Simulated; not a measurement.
# TaP6Cs2, r2SCAN: a self-consistent calculation at fixed positions

Program: an electronic-structure code (development build), plane waves with its own PAW datasets. The cell is a known structure type with other elements put in, then strained and with its atoms displaced. It was generated, and needn't be a real material.

## Input

Lengths are in Å, energies in eV and positions fractional. Keys for the starting density, mixing and convergence are left out.

```yaml
crystal:
  lattice:
    - [-0.032695, 4.776824, 4.771777]
    - [4.737237, 0.00454, 4.734542]
    - [4.742385, 4.744737, -0.000609]
  atoms:
    - { symbol: Ta, position: [0.021842, 0.990727, 0.996595] }
    - { symbol: P, position: [0.746977, 0.217701, 0.778966] }
    - { symbol: P, position: [0.766527, 0.234801, 0.250721] }
    - { symbol: P, position: [0.24521, 0.750574, 0.248261] }
    - { symbol: P, position: [0.242043, 0.778783, 0.745376] }
    - { symbol: P, position: [0.777749, 0.773132, 0.236931] }
    - { symbol: P, position: [0.249867, 0.22897, 0.777167] }
    - { symbol: Cs, position: [0.741632, 0.756278, 0.754972] }
    - { symbol: Cs, position: [0.24308, 0.233886, 0.267191] }
kpoints:
  mp_grid: { grid: [3, 4, 4], shift: [0.0, 0.5, 0.5] }
magnetization:
  spin_polarized: false
scf:
  occupations: { method: fermi_dirac }
  lower_state_search: "off"
hamiltonian:
  pseudopotentials: { kind: paw }
  xc: r2scan
basis:
  ecutwfc: 500
```

## Result

- Free energy: -25864.9558 eV per cell, -2873.8840 eV per atom (its zero depends on the PAW datasets)
- Energy extrapolated to zero smearing: -25864.8598 eV per cell
- Valence electrons: 61
- k-points at the start of the run: 24
- Spin: not polarised

Electrons near each atom are the smooth valence density's integral over a sphere (radii in Å: Ta 1.40, P 1.39, Cs 1.40). The spheres may overlap, only waves up to 11 Å⁻¹ are summed, and the values aren't ionic charges.

| Atom | Electrons |
|---|---|
| Ta 1 | 12.32 |
| P 2 | 4.25 |
| P 3 | 4.22 |
| P 4 | 4.36 |
| P 5 | 4.44 |
| P 6 | 4.43 |
| P 7 | 4.42 |
| Cs 8 | 6.77 |
| Cs 9 | 6.78 |

Long-wave Fourier components of the smooth valence density, as its integral over the cell times exp(-iG·r), in electrons:

| h k l | d, Å | Re | Im |
|---|---|---|---|
| 1 0 0 | 5.531 | 11.5 | -1.54 |
| 0 0 1 | 5.482 | 11.4 | 0.18 |
| 1 1 1 | 5.481 | 11.1 | -0.74 |
| 0 1 0 | 5.474 | 14.0 | 0.66 |
| 1 0 1 | 4.758 | 5.07 | -1.46 |
| 0 1 1 | 4.756 | 5.19 | 1.19 |
| 1 1 0 | 4.753 | 5.30 | -0.71 |
| 2 1 1 | 3.376 | 10.7 | -0.75 |
| 1 0 -1 | 3.375 | 10.6 | 0.47 |
| 1 -1 0 | 3.373 | 10.6 | -1.47 |
| 1 1 2 | 3.354 | 10.5 | -1.09 |
| 0 1 -1 | 3.350 | 10.7 | -0.14 |
| 1 2 1 | 3.349 | 10.7 | 1.91 |
| 2 0 1 | 2.882 | 6.64 | -1.62 |

This state isn't known to be the ground state.
